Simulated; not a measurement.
# Re4S8Tb4, a composed functional: a self-consistent calculation at fixed positions

Program: an electronic-structure code (development build), plane waves with its own PAW datasets. The cell is a known structure type with other elements put in, then strained and with its atoms displaced. It was generated, and needn't be a real material.

## Input

Lengths are in Å, energies in eV and positions fractional. Keys for the starting density, mixing and convergence are left out.

```yaml
crystal:
  lattice:
    - [13.969983, -0.342583, -0.179131]
    - [-0.10176, 4.090587, -0.036297]
    - [-0.084492, -0.057638, 6.118196]
  atoms:
    - { symbol: Re, position: [0.44426, 0.259828, 0.392341] }
    - { symbol: Re, position: [0.05843, 0.725934, 0.896253] }
    - { symbol: Re, position: [0.953163, 0.25261, 0.112371] }
    - { symbol: Re, position: [0.550016, 0.722338, 0.617957] }
    - { symbol: S, position: [0.4577, 0.255822, 0.772489] }
    - { symbol: S, position: [0.039428, 0.78078, 0.257632] }
    - { symbol: S, position: [0.960672, 0.254309, 0.734537] }
    - { symbol: S, position: [0.531539, 0.719255, 0.231631] }
    - { symbol: S, position: [0.279658, 0.251137, 0.224363] }
    - { symbol: S, position: [0.20607, 0.742246, 0.724588] }
    - { symbol: S, position: [0.793578, 0.276183, 0.278856] }
    - { symbol: S, position: [0.709404, 0.756901, 0.776281] }
    - { symbol: Tb, position: [0.138228, 0.256009, 0.497566] }
    - { symbol: Tb, position: [0.36734, 0.727249, 0.99163] }
    - { symbol: Tb, position: [0.630712, 0.24844, 0.001058] }
    - { symbol: Tb, position: [0.862493, 0.742313, 0.50202] }
kpoints:
  mp_grid: { grid: [2, 5, 3], shift: [0.0, 0.5, 0.0] }
magnetization:
  spin_polarized: false
scf:
  occupations: { method: fermi_dirac, width: 0.0383 }
  lower_state_search: "off"
hamiltonian:
  pseudopotentials: { kind: paw }
  xc:
    exchange: { pbe: { weight: 1.0, kappa: 0.633, mu: 0.1939 } }
    correlation: pbesol
basis:
  ecutwfc: 420
```

## Result

- Free energy: -90219.0628 eV per cell, -5638.6914 eV per atom (its zero depends on the PAW datasets)
- Energy extrapolated to zero smearing: -90218.6783 eV per cell
- Valence electrons: 184
- k-points at the start of the run: 16
- Spin: not polarised

Electrons near each atom are the smooth valence density's integral over a sphere (radii in Å: Re 1.40, S 1.32, Tb 1.40). The spheres may overlap, only waves up to 11 Å⁻¹ are summed, and the values aren't ionic charges.

| Atom | Electrons |
|---|---|
| Re 1 | 13.59 |
| Re 2 | 13.70 |
| Re 3 | 13.61 |
| Re 4 | 13.60 |
| S 5 | 5.59 |
| S 6 | 5.65 |
| S 7 | 5.53 |
| S 8 | 5.56 |
| S 9 | 5.40 |
| S 10 | 5.55 |
| S 11 | 5.47 |
| S 12 | 5.45 |
| Tb 13 | 17.02 |
| Tb 14 | 16.97 |
| Tb 15 | 16.95 |
| Tb 16 | 17.00 |

Long-wave Fourier components of the smooth valence density, as its integral over the cell times exp(-iG·r), in electrons:

| h k l | d, Å | Re | Im |
|---|---|---|---|
| 1 0 0 | 13.953 | -0.50 | -2.17 |
| 2 0 0 | 6.977 | 33.3 | -0.83 |
| 0 0 1 | 6.116 | 0.95 | 0.77 |
| 1 0 -1 | 5.659 | -8.81 | 1.51 |
| 1 0 1 | 5.546 | -9.16 | -2.71 |
| 2 0 -1 | 4.662 | -13.9 | -1.95 |
| 3 0 0 | 4.651 | -3.29 | -1.58 |
| 2 0 1 | 4.538 | 19.8 | -2.52 |
| 0 1 0 | 4.086 | -8.41 | -0.55 |
| 1 -1 0 | 3.975 | 3.23 | 1.52 |
| 1 1 0 | 3.870 | 1.49 | 0.70 |
| 3 0 -1 | 3.752 | 61.3 | 0.34 |
| 3 0 1 | 3.654 | 60.9 | -1.00 |
| 2 -1 0 | 3.605 | 13.5 | -0.55 |

This state isn't known to be the ground state.
